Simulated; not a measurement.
# Pb2Tl4Hf2S8, r2SCAN: a self-consistent calculation at fixed positions

Program: an electronic-structure code (development build), plane waves with its own PAW datasets. The cell is a known structure type with other elements put in, then strained and with its atoms displaced. It was generated, and needn't be a real material.

## Input

Lengths are in Å, energies in eV and positions fractional. Keys for the starting density, mixing and convergence are left out.

```yaml
crystal:
  lattice:
    - [-0.097566, 8.142637, 0.001147]
    - [7.594122, -4.163149, -0.12985]
    - [2.268223, -0.027197, -6.418202]
  atoms:
    - { symbol: Pb, position: [0.641534, 0.002605, 0.763048] }
    - { symbol: Pb, position: [0.391561, 0.996186, 0.21643] }
    - { symbol: Tl, position: [0.608713, 0.519394, 0.789304] }
    - { symbol: Tl, position: [0.12036, 0.497273, 0.71193] }
    - { symbol: Tl, position: [0.363958, 0.494138, 0.218869] }
    - { symbol: Tl, position: [0.866369, 0.501965, 0.257457] }
    - { symbol: Hf, position: [0.116913, 0.968749, 0.755666] }
    - { symbol: Hf, position: [0.877658, 0.993672, 0.275299] }
    - { symbol: S, position: [0.195267, 0.200345, 0.95012] }
    - { symbol: S, position: [0.001172, 0.81449, 0.503376] }
    - { symbol: S, position: [0.806209, 0.817472, 0.978129] }
    - { symbol: S, position: [0.011129, 0.22002, 0.494092] }
    - { symbol: S, position: [0.475369, 0.226904, 0.521504] }
    - { symbol: S, position: [0.253888, 0.783228, 0.968028] }
    - { symbol: S, position: [0.543396, 0.775177, 0.471001] }
    - { symbol: S, position: [0.781844, 0.228042, 0.014162] }
kpoints:
  mp_grid: { grid: [3, 3, 3], shift: [0.0, 0.0, 0.5] }
magnetization:
  spin_polarized: false
scf:
  occupations: { method: gaussian, width: 0.0701 }
  lower_state_search: "off"
hamiltonian:
  pseudopotentials: { kind: paw }
  xc: r2scan
basis:
  ecutwfc: 500
```

## Result

- Free energy: -108403.8063 eV per cell, -6775.2379 eV per atom (its zero depends on the PAW datasets)
- Energy extrapolated to zero smearing: -108403.8063 eV per cell
- Valence electrons: 180
- k-points at the start of the run: 14
- Spin: not polarised

Electrons near each atom are the smooth valence density's integral over a sphere (radii in Å: Pb 1.40, Tl 1.40, Hf 1.40, S 1.32). The spheres may overlap, only waves up to 11 Å⁻¹ are summed, and the values aren't ionic charges.

| Atom | Electrons |
|---|---|
| Pb 1 | 11.94 |
| Pb 2 | 11.88 |
| Tl 3 | 11.22 |
| Tl 4 | 11.22 |
| Tl 5 | 11.21 |
| Tl 6 | 11.20 |
| Hf 7 | 23.95 |
| Hf 8 | 23.81 |
| S 9 | 5.37 |
| S 10 | 5.54 |
| S 11 | 5.48 |
| S 12 | 5.37 |
| S 13 | 5.26 |
| S 14 | 5.41 |
| S 15 | 5.37 |
| S 16 | 5.34 |

Long-wave Fourier components of the smooth valence density, as its integral over the cell times exp(-iG·r), in electrons:

| h k l | d, Å | Re | Im |
|---|---|---|---|
| 1 -1 0 | 7.125 | 20.6 | 1.72 |
| 0 1 0 | 7.070 | 36.2 | 5.79 |
| 1 0 0 | 6.987 | 21.7 | 1.70 |
| 0 0 1 | 6.378 | 1.96 | 2.63 |
| 0 1 1 | 5.862 | -4.09 | 2.03 |
| 1 -1 -1 | 5.231 | -19.7 | -4.81 |
| 1 0 1 | 5.177 | 11.9 | -0.21 |
| 1 -1 1 | 4.385 | 14.6 | -2.82 |
| 1 0 -1 | 4.351 | -22.6 | -4.22 |
| 1 -2 0 | 4.120 | 9.34 | -6.96 |
| 0 1 -1 | 4.080 | 2.83 | -0.73 |
| 1 -2 -1 | 4.073 | -31.1 | 5.73 |
| 2 -1 0 | 4.070 | -0.85 | 0.57 |
| 1 1 0 | 4.039 | 18.5 | 4.66 |

This state isn't known to be the ground state.
